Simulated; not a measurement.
# Cu2Sc2O4, r2SCAN: a self-consistent calculation at fixed positions

Program: an electronic-structure code (development build), plane waves with its own PAW datasets. The cell matches entry 4000166 of the Crystallography Open Database, at 1.045 times its volume per atom.

## Input

Lengths are in Å, energies in eV and positions fractional. Keys for the starting density, mixing and convergence are left out.

```yaml
crystal:
  lattice:
    - [3.28316853, 0.0, 0.0]
    - [-1.64158427, 2.84330898, 0.0]
    - [0.0, 0.0, 11.59057829]
  atoms:
    - { symbol: Cu, position: [0.3333, 0.6667, 0.25] }
    - { symbol: Cu, position: [0.6666, 0.3333, 0.75] }
    - { symbol: Sc, position: [0.0, 0.0, 0.0] }
    - { symbol: Sc, position: [0.0, 0.0, 0.5] }
    - { symbol: O, position: [0.3333, 0.6667, 0.08984] }
    - { symbol: O, position: [0.6666, 0.3333, 0.58984] }
    - { symbol: O, position: [0.3333, 0.6667, 0.41016] }
    - { symbol: O, position: [0.6667, 0.3334, 0.91016] }
kpoints:
  mp_grid: { grid: [6, 6, 2], shift: [0.0, 0.0, 0.5] }
magnetization:
  spin_polarized: true
scf:
  occupations: { method: fermi_dirac, width: 0.0103 }
hamiltonian:
  pseudopotentials: { kind: paw }
  xc: r2scan
basis:
  ecutwfc: 500
```

## Result

- Free energy: -19828.1783 eV per cell, -2478.5223 eV per atom (its zero depends on the PAW datasets)
- Energy extrapolated to zero smearing: -19828.1783 eV per cell
- Valence electrons: 84
- k-points at the start of the run: 36
- Spin: collinear, with every site's spin moment under 0.01 μB

Electrons near each atom are the smooth valence density's integral over a sphere (radii in Å: Cu 1.40, Sc 1.40, O 0.95). The spheres may overlap, only waves up to 11 Å⁻¹ are summed, and the values aren't ionic charges.

| Atom | Electrons |
|---|---|
| Cu 1 | 18.85 |
| Cu 2 | 18.85 |
| Sc 3 | 9.73 |
| Sc 4 | 9.73 |
| O 5 | 5.77 |
| O 6 | 5.76 |
| O 7 | 5.76 |
| O 8 | 5.77 |

Long-wave Fourier components of the smooth valence density, as its integral over the cell times exp(-iG·r), in electrons:

| h k l | d, Å | Re | Im |
|---|---|---|---|
| 0 0 2 | 5.795 | -7.23 | 0.00 |
| 0 0 4 | 2.898 | 29.8 | 0.00 |
| 0 1 0 | 2.843 | -11.0 | 0.00 |
| 1 -1 0 | 2.843 | -11.0 | -0.01 |
| 1 0 0 | 2.843 | -11.0 | -0.01 |
| 0 1 1 | 2.761 | 32.1 | 0.00 |
| 0 1 -1 | 2.761 | -32.1 | 0.00 |
| 1 -1 1 | 2.761 | 32.1 | 0.01 |
| 1 -1 -1 | 2.761 | -32.1 | -0.01 |
| 1 0 1 | 2.761 | -32.1 | -0.01 |
| 1 0 -1 | 2.761 | 32.1 | 0.01 |
| 0 1 2 | 2.553 | 20.8 | 0.00 |
| 0 1 -2 | 2.553 | 20.8 | 0.00 |
| 1 -1 2 | 2.553 | 20.8 | 0.00 |

This state isn't known to be the ground state.
